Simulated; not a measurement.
# GeBaP2O7, a composed functional: a self-consistent calculation at fixed positions

Program: an electronic-structure code (development build), plane waves with its own PAW datasets. The cell is a crystal's, with a point defect. It was generated, and needn't be a real material.

## Input

Lengths are in Å, energies in eV and positions fractional. Keys for the starting density, mixing and convergence are left out.

```yaml
crystal:
  lattice:
    - [3.928033, 2.553868, -0.05655]
    - [3.931762, -2.55972, 0.008297]
    - [0.703776, 0.097705, -7.609652]
  atoms:
    - { symbol: Ge, position: [0.974265, 0.023768, 0.004517] }
    - { symbol: Ba, position: [0.007363, 0.004618, 0.507424] }
    - { symbol: P, position: [0.380015, 0.369058, 0.81519] }
    - { symbol: P, position: [0.627977, 0.611366, 0.197162] }
    - { symbol: O, position: [0.227023, 0.231785, 0.952912] }
    - { symbol: O, position: [0.755919, 0.806666, 0.03226] }
    - { symbol: O, position: [0.312405, 0.315406, 0.611385] }
    - { symbol: O, position: [0.657802, 0.675695, 0.40052] }
    - { symbol: O, position: [0.726726, 0.217587, 0.820998] }
    - { symbol: O, position: [0.774966, 0.271569, 0.170051] }
    - { symbol: O, position: [0.292604, 0.738467, 0.161981] }
kpoints:
  mp_grid: { grid: [4, 4, 3], shift: [0.0, 0.0, 0.5] }
magnetization:
  spin_polarized: false
scf:
  occupations: { method: cold, width: 0.0392 }
  lower_state_search: "off"
hamiltonian:
  pseudopotentials: { kind: paw }
  xc: { exchange: { slater: 0.52, pbe: 0.48 }, correlation: lyp }
basis:
  ecutwfc: 420
```

## Result

- Free energy: -15432.6922 eV per cell, -1402.9720 eV per atom (its zero depends on the PAW datasets)
- Energy extrapolated to zero smearing: -15432.6922 eV per cell
- Valence electrons: 76
- k-points at the start of the run: 26
- Spin: not polarised

Electrons near each atom are the smooth valence density's integral over a sphere (radii in Å: Ge 1.40, Ba 1.40, P 1.39, O 0.95). The spheres may overlap, only waves up to 11 Å⁻¹ are summed, and the values aren't ionic charges.

| Atom | Electrons |
|---|---|
| Ge 1 | 15.05 |
| Ba 2 | 7.32 |
| P 3 | 8.40 |
| P 4 | 9.21 |
| O 5 | 6.01 |
| O 6 | 5.87 |
| O 7 | 5.71 |
| O 8 | 5.72 |
| O 9 | 6.01 |
| O 10 | 6.09 |
| O 11 | 5.97 |

Long-wave Fourier components of the smooth valence density, as its integral over the cell times exp(-iG·r), in electrons:

| h k l | d, Å | Re | Im |
|---|---|---|---|
| 0 0 1 | 7.603 | 18.0 | -3.84 |
| 0 1 0 | 4.287 | 10.4 | -7.43 |
| 1 0 0 | 4.272 | 7.29 | 6.23 |
| 1 1 0 | 3.911 | 14.8 | -0.88 |
| 1 0 1 | 3.850 | 15.3 | 4.26 |
| 0 0 2 | 3.802 | 15.2 | -4.79 |
| 0 1 1 | 3.787 | 25.2 | -2.01 |
| 0 1 -1 | 3.684 | -5.08 | -5.24 |
| 1 1 1 | 3.626 | -3.43 | -3.81 |
| 1 0 -1 | 3.610 | 1.79 | 3.72 |
| 1 1 -1 | 3.347 | 19.2 | 6.79 |
| 1 0 2 | 2.952 | 8.85 | -2.40 |
| 0 1 2 | 2.891 | 15.7 | 2.26 |
| 1 1 2 | 2.871 | 0.11 | -4.66 |

This state isn't known to be the ground state.
